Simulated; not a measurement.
# P2Ni2BrCu5Y, PBE: a self-consistent calculation at fixed positions

Program: an electronic-structure code (development build), plane waves with its own PAW datasets. The cell is a stack of two films. It was generated, and needn't be a real material.

## Input

Lengths are in Å, energies in eV and positions fractional. Keys for the starting density, mixing and convergence are left out.

```yaml
crystal:
  lattice:
    - [4.737052, 0.031644, -0.023335]
    - [-1.282638, 4.891797, -0.007594]
    - [-0.037197, -0.021927, 7.60618]
  atoms:
    - { symbol: P, position: [0.25124, 0.712049, 0.095092] }
    - { symbol: P, position: [0.495623, 0.449078, 0.094249] }
    - { symbol: Ni, position: [0.381344, 0.067067, 0.2982], spin: 2.0 }
    - { symbol: Ni, position: [0.882666, 0.602114, 0.320165], spin: 2.0 }
    - { symbol: Br, position: [0.896477, 0.090913, 0.097348] }
    - { symbol: Cu, position: [0.19416, 0.503174, 0.507148], spin: 1.0 }
    - { symbol: Cu, position: [0.179677, 0.198879, 0.77187], spin: 1.0 }
    - { symbol: Cu, position: [0.192436, 0.702847, 0.755228], spin: 1.0 }
    - { symbol: Cu, position: [0.735573, 0.973916, 0.854078], spin: 1.0 }
    - { symbol: Cu, position: [0.719245, 0.462855, 0.675889], spin: 1.0 }
    - { symbol: "Y", position: [0.692091, 0.980508, 0.52278] }
kpoints:
  mp_grid: { grid: [4, 4, 3], shift: [0.5, 0.0, 0.0] }
magnetization:
  spin_polarized: true
scf:
  occupations: { method: fermi_dirac, width: 0.0577 }
hamiltonian:
  pseudopotentials: { kind: paw }
  xc: pbe
basis:
  ecutwfc: 420
```

## Result

- Free energy: -52943.6349 eV per cell, -4813.0577 eV per atom (its zero depends on the PAW datasets)
- Energy extrapolated to zero smearing: -52943.6029 eV per cell
- Valence electrons: 159
- k-points at the start of the run: 24
- Spin: collinear, with every site's spin moment under 0.01 μB

Electrons near each atom are the smooth valence density's integral over a sphere (radii in Å: P 1.39, Ni 1.38, Br 1.40, Cu 1.40, Y 1.40). The spheres may overlap, only waves up to 11 Å⁻¹ are summed, and the values aren't ionic charges.

| Atom | Electrons |
|---|---|
| P 1 | 4.84 |
| P 2 | 4.73 |
| Ni 3 | 17.64 |
| Ni 4 | 17.57 |
| Br 5 | 6.47 |
| Cu 6 | 18.80 |
| Cu 7 | 18.59 |
| Cu 8 | 18.75 |
| Cu 9 | 19.05 |
| Cu 10 | 18.46 |
| Y 11 | 9.10 |

Long-wave Fourier components of the smooth valence density, as its integral over the cell times exp(-iG·r), in electrons:

| h k l | d, Å | Re | Im |
|---|---|---|---|
| 0 0 1 | 7.606 | -22.0 | 28.7 |
| 0 1 0 | 4.900 | -6.57 | 2.89 |
| 1 0 0 | 4.590 | 12.0 | -6.82 |
| 0 1 -1 | 4.130 | 25.1 | 1.28 |
| 0 1 1 | 4.109 | 30.9 | -5.07 |
| 1 0 -1 | 3.949 | -4.20 | -1.29 |
| 1 0 1 | 3.911 | -0.94 | 16.1 |
| 1 -1 0 | 3.860 | -14.5 | -2.71 |
| 0 0 2 | 3.803 | -41.2 | 16.0 |
| 1 -1 -1 | 3.448 | 37.9 | 2.02 |
| 1 -1 1 | 3.435 | -11.0 | 15.9 |
| 0 1 -2 | 3.013 | -2.88 | -23.4 |
| 1 1 0 | 3.000 | -24.1 | 13.7 |
| 0 1 2 | 2.996 | -13.8 | 25.4 |

This state isn't known to be the ground state.
